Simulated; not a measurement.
# Hf16Au7Ag, r2SCAN: a self-consistent calculation at fixed positions

Program: an electronic-structure code (development build), plane waves with its own PAW datasets. The cell is a crystal's, with a point defect. It was generated, and needn't be a real material.

## Input

Lengths are in Å, energies in eV and positions fractional. Keys for the starting density, mixing and convergence are left out.

```yaml
crystal:
  lattice:
    - [1.572776, 1.618863, 5.502361]
    - [9.198857, -6.19978, -0.010544]
    - [3.186132, 6.37955, 0.015401]
  atoms:
    - { symbol: Hf, position: [0.672483, 0.081139, 0.411597] }
    - { symbol: Hf, position: [0.687149, 0.332762, 0.681841] }
    - { symbol: Hf, position: [0.682922, 0.587445, 0.892881] }
    - { symbol: Hf, position: [0.675893, 0.820997, 0.154763] }
    - { symbol: Hf, position: [0.664825, 0.20836, 0.046074] }
    - { symbol: Hf, position: [0.671524, 0.452208, 0.308496] }
    - { symbol: Hf, position: [0.677157, 0.711038, 0.544823] }
    - { symbol: Hf, position: [0.681151, 0.953959, 0.783996] }
    - { symbol: Hf, position: [0.320491, 0.047078, 0.215397] }
    - { symbol: Hf, position: [0.328318, 0.280609, 0.461568] }
    - { symbol: Hf, position: [0.314672, 0.545055, 0.700241] }
    - { symbol: Hf, position: [0.325289, 0.790038, 0.965924] }
    - { symbol: Hf, position: [0.327824, 0.18466, 0.825764] }
    - { symbol: Hf, position: [0.305268, 0.416384, 0.086552] }
    - { symbol: Hf, position: [0.325521, 0.664331, 0.325506] }
    - { symbol: Hf, position: [0.320519, 0.930286, 0.585923] }
    - { symbol: Au, position: [0.997101, 0.988271, 0.005805] }
    - { symbol: Au, position: [0.998528, 0.270211, 0.264404] }
    - { symbol: Au, position: [0.016134, 0.517243, 0.487758] }
    - { symbol: Au, position: [0.983145, 0.752297, 0.75517] }
    - { symbol: Ag, position: [0.988302, 0.122374, 0.631723] }
    - { symbol: Au, position: [0.020395, 0.36806, 0.881763] }
    - { symbol: Au, position: [0.007207, 0.606502, 0.121611] }
    - { symbol: Au, position: [0.990856, 0.872797, 0.374579] }
kpoints:
  mp_grid: { grid: [4, 2, 3], shift: [0.5, 0.0, 0.0] }
magnetization:
  spin_polarized: false
scf:
  occupations: { method: gaussian, width: 0.1387 }
  lower_state_search: "off"
hamiltonian:
  pseudopotentials: { kind: paw }
  xc: r2scan
basis:
  ecutwfc: 500
```

## Result

- Free energy: -351481.0833 eV per cell, -14645.0451 eV per atom (its zero depends on the PAW datasets)
- Energy extrapolated to zero smearing: -351481.0421 eV per cell
- Valence electrons: 568
- k-points at the start of the run: 12
- Spin: not polarised

Electrons near each atom are the smooth valence density's integral over a sphere (radii in Å: Hf 1.40, Au 1.40, Ag 1.40). The spheres may overlap, only waves up to 11 Å⁻¹ are summed, and the values aren't ionic charges.

| Atom | Electrons |
|---|---|
| Hf 1 | 24.23 |
| Hf 2 | 24.20 |
| Hf 3 | 24.22 |
| Hf 4 | 24.22 |
| Hf 5 | 24.20 |
| Hf 6 | 24.23 |
| Hf 7 | 24.24 |
| Hf 8 | 24.19 |
| Hf 9 | 24.16 |
| Hf 10 | 24.26 |
| Hf 11 | 24.21 |
| Hf 12 | 24.22 |
| Hf 13 | 24.31 |
| Hf 14 | 24.36 |
| Hf 15 | 24.25 |
| Hf 16 | 24.15 |
| Au 17 | 18.16 |
| Au 18 | 18.26 |
| Au 19 | 18.31 |
| Au 20 | 18.28 |
| Ag 21 | 18.52 |
| Au 22 | 18.31 |
| Au 23 | 18.25 |
| Au 24 | 18.21 |

Long-wave Fourier components of the smooth valence density, as its integral over the cell times exp(-iG·r), in electrons:

| h k l | d, Å | Re | Im |
|---|---|---|---|
| 0 1 0 | 10.916 | -3.85 | -0.82 |
| 0 0 1 | 6.551 | -3.48 | 2.30 |
| 0 1 -1 | 6.078 | -2.01 | 0.86 |
| 1 0 0 | 5.498 | -29.4 | -1.31 |
| 0 2 0 | 5.458 | -6.44 | -0.47 |
| 1 0 1 | 5.308 | -5.79 | -2.22 |
| 0 1 1 | 5.248 | -4.24 | 4.71 |
| 1 1 0 | 5.172 | -12.6 | 9.07 |
| 1 -1 1 | 4.803 | -0.84 | 17.1 |
| 1 1 1 | 4.745 | -1.04 | 2.04 |
| 1 -1 0 | 4.685 | 2.38 | 2.41 |
| 0 2 -1 | 4.582 | -11.3 | 16.1 |
| 1 2 0 | 4.136 | 6.43 | 1.48 |
| 0 2 1 | 3.889 | -8.28 | 7.32 |

This state isn't known to be the ground state.
